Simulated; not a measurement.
# S4GeHgCu2, PBE: a self-consistent calculation at fixed positions

Program: an electronic-structure code (development build), plane waves with its own PAW datasets. The cell matches entry 1532032 of the Crystallography Open Database, at 1.041 times its volume per atom.

## Input

Lengths are in Å, energies in eV and positions fractional. Keys for the starting density, mixing and convergence are left out.

```yaml
crystal:
  lattice:
    - [0.0, 5.560597, 0.0]
    - [5.560597, 0.0, 0.0]
    - [2.780298, 2.780298, -5.341559]
  atoms:
    - { symbol: S, position: [0.4, 0.4, 0.7358] }
    - { symbol: S, position: [0.6, 0.1358, 0.2642] }
    - { symbol: S, position: [0.8642, 0.8642, 0.7358] }
    - { symbol: S, position: [0.1358, 0.6, 0.2642] }
    - { symbol: Ge, position: [0.5, 0.5, 0.0] }
    - { symbol: Hg, position: [0.0, 0.0, 0.0] }
    - { symbol: Cu, position: [0.75, 0.25, 0.5] }
    - { symbol: Cu, position: [0.25, 0.75, 0.5] }
kpoints:
  mp_grid: { grid: [4, 4, 4], shift: [0.0, 0.0, 0.0] }
magnetization:
  spin_polarized: false
scf:
  occupations: { method: fermi_dirac }
  lower_state_search: "off"
hamiltonian:
  pseudopotentials: { kind: paw }
  xc: pbe
basis:
  ecutwfc: 420
```

## Result

- Free energy: -34969.3222 eV per cell, -4371.1653 eV per atom (its zero depends on the PAW datasets)
- Energy extrapolated to zero smearing: -34969.3140 eV per cell
- Valence electrons: 96
- k-points at the start of the run: 13
- Spin: not polarised

Electrons near each atom are the smooth valence density's integral over a sphere (radii in Å: S 1.32, Ge 1.40, Hg 1.40, Cu 1.40). The spheres may overlap, only waves up to 11 Å⁻¹ are summed, and the values aren't ionic charges.

| Atom | Electrons |
|---|---|
| S 1 | 5.40 |
| S 2 | 5.40 |
| S 3 | 5.40 |
| S 4 | 5.40 |
| Ge 5 | 13.08 |
| Hg 6 | 18.63 |
| Cu 7 | 18.64 |
| Cu 8 | 18.64 |

Long-wave Fourier components of the smooth valence density, as its integral over the cell times exp(-iG·r), in electrons:

| h k l | d, Å | Re | Im |
|---|---|---|---|
| 0 0 1 | 5.342 | -7.22 | 0.00 |
| 0 1 0 | 4.932 | 3.38 | 0.00 |
| 1 0 0 | 4.932 | 3.38 | 0.00 |
| 0 1 1 | 4.932 | 3.38 | 0.00 |
| 1 0 1 | 4.932 | 3.38 | 0.00 |
| 1 -1 0 | 3.932 | -6.28 | 0.00 |
| 1 1 1 | 3.932 | -6.28 | 0.00 |
| 1 1 2 | 3.167 | 52.6 | -11.2 |
| 1 -1 1 | 3.167 | 52.6 | 11.2 |
| 1 -1 -1 | 3.167 | 52.6 | -11.2 |
| 1 1 0 | 3.167 | 52.6 | 11.2 |
| 0 1 2 | 2.999 | 3.92 | 0.00 |
| 0 1 -1 | 2.999 | 3.92 | 0.00 |
| 1 0 2 | 2.999 | 3.92 | 0.00 |

This state isn't known to be the ground state.
